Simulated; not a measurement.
# Rb4Se6, PBE with spin-orbit coupling: a self-consistent calculation at fixed positions

Program: an electronic-structure code (development build), plane waves with its own PAW datasets. The cell is strained, with displaced atoms. It was generated, and needn't be a real material.

## Input

Lengths are in Å, energies in eV and positions fractional. Keys for the starting density, mixing and convergence are left out.

```yaml
crystal:
  lattice:
    - [3.864343, 5.394764, -0.025706]
    - [3.874008, -5.401757, 0.01785]
    - [0.007978, 0.031999, -8.067841]
  atoms:
    - { symbol: Rb, position: [0.089583, 0.906329, 0.05042] }
    - { symbol: Rb, position: [0.87827, 0.111152, 0.570721] }
    - { symbol: Se, position: [0.784822, 0.216322, 0.010405] }
    - { symbol: Se, position: [0.195846, 0.751041, 0.480574] }
    - { symbol: Se, position: [0.061676, 0.399421, 0.168256] }
    - { symbol: Se, position: [0.909904, 0.578063, 0.667141] }
    - { symbol: Se, position: [0.586518, 0.945594, 0.181826] }
    - { symbol: Se, position: [0.408695, 0.088433, 0.677027] }
    - { symbol: Rb, position: [0.574401, 0.427906, 0.331824] }
    - { symbol: Rb, position: [0.423592, 0.574344, 0.823954] }
kpoints:
  mp_grid: { grid: [3, 3, 3], shift: [0.5, 0.5, 0.0] }
magnetization:
  noncollinear: true
  spin_orbit: true
scf:
  occupations: { method: methfessel_paxton, width: 0.0617 }
hamiltonian:
  pseudopotentials: { kind: paw_fr }
  xc: pbe
basis:
  ecutwfc: 420
```

## Result

- Free energy: -45894.2949 eV per cell, -4589.4295 eV per atom (its zero depends on the PAW datasets)
- Energy extrapolated to zero smearing: -45894.2949 eV per cell
- Valence electrons: 132
- k-points at the start of the run: 14
- Spin: spinor wavefunctions, with every site's spin moment under 0.01 μB

Electrons near each atom are the smooth valence density's integral over a sphere (radii in Å: Rb 1.40, Se 1.40). The spheres may overlap, only waves up to 11 Å⁻¹ are summed, and the values aren't ionic charges.

| Atom | Electrons |
|---|---|
| Rb 1 | 7.48 |
| Rb 2 | 7.49 |
| Se 3 | 15.14 |
| Se 4 | 14.82 |
| Se 5 | 15.10 |
| Se 6 | 14.99 |
| Se 7 | 15.04 |
| Se 8 | 14.88 |
| Rb 9 | 7.45 |
| Rb 10 | 7.46 |

Long-wave Fourier components of the smooth valence density, as the integral over the cell of the density times exp(-iG·r), in electrons:

| h k l | d, Å | Re | Im |
|---|---|---|---|
| 0 0 1 | 8.068 | -0.46 | -1.90 |
| 0 1 0 | 6.295 | 3.38 | -4.79 |
| 1 0 0 | 6.284 | 7.53 | 3.44 |
| 1 -1 0 | 5.398 | -43.6 | -0.43 |
| 1 0 1 | 4.973 | 4.19 | 14.6 |
| 0 1 -1 | 4.970 | 7.80 | -16.9 |
| 0 1 1 | 4.956 | 1.14 | -20.9 |
| 1 0 -1 | 4.943 | -3.36 | 17.1 |
| 1 -1 1 | 4.503 | 27.7 | 29.5 |
| 1 -1 -1 | 4.470 | -26.2 | 20.1 |
| 0 0 2 | 4.034 | -2.55 | -38.8 |
| 1 1 0 | 3.869 | -3.77 | 2.79 |
| 1 1 1 | 3.491 | 2.29 | -5.69 |
| 1 1 -1 | 3.486 | 0.45 | -2.22 |

This state isn't known to be the ground state.
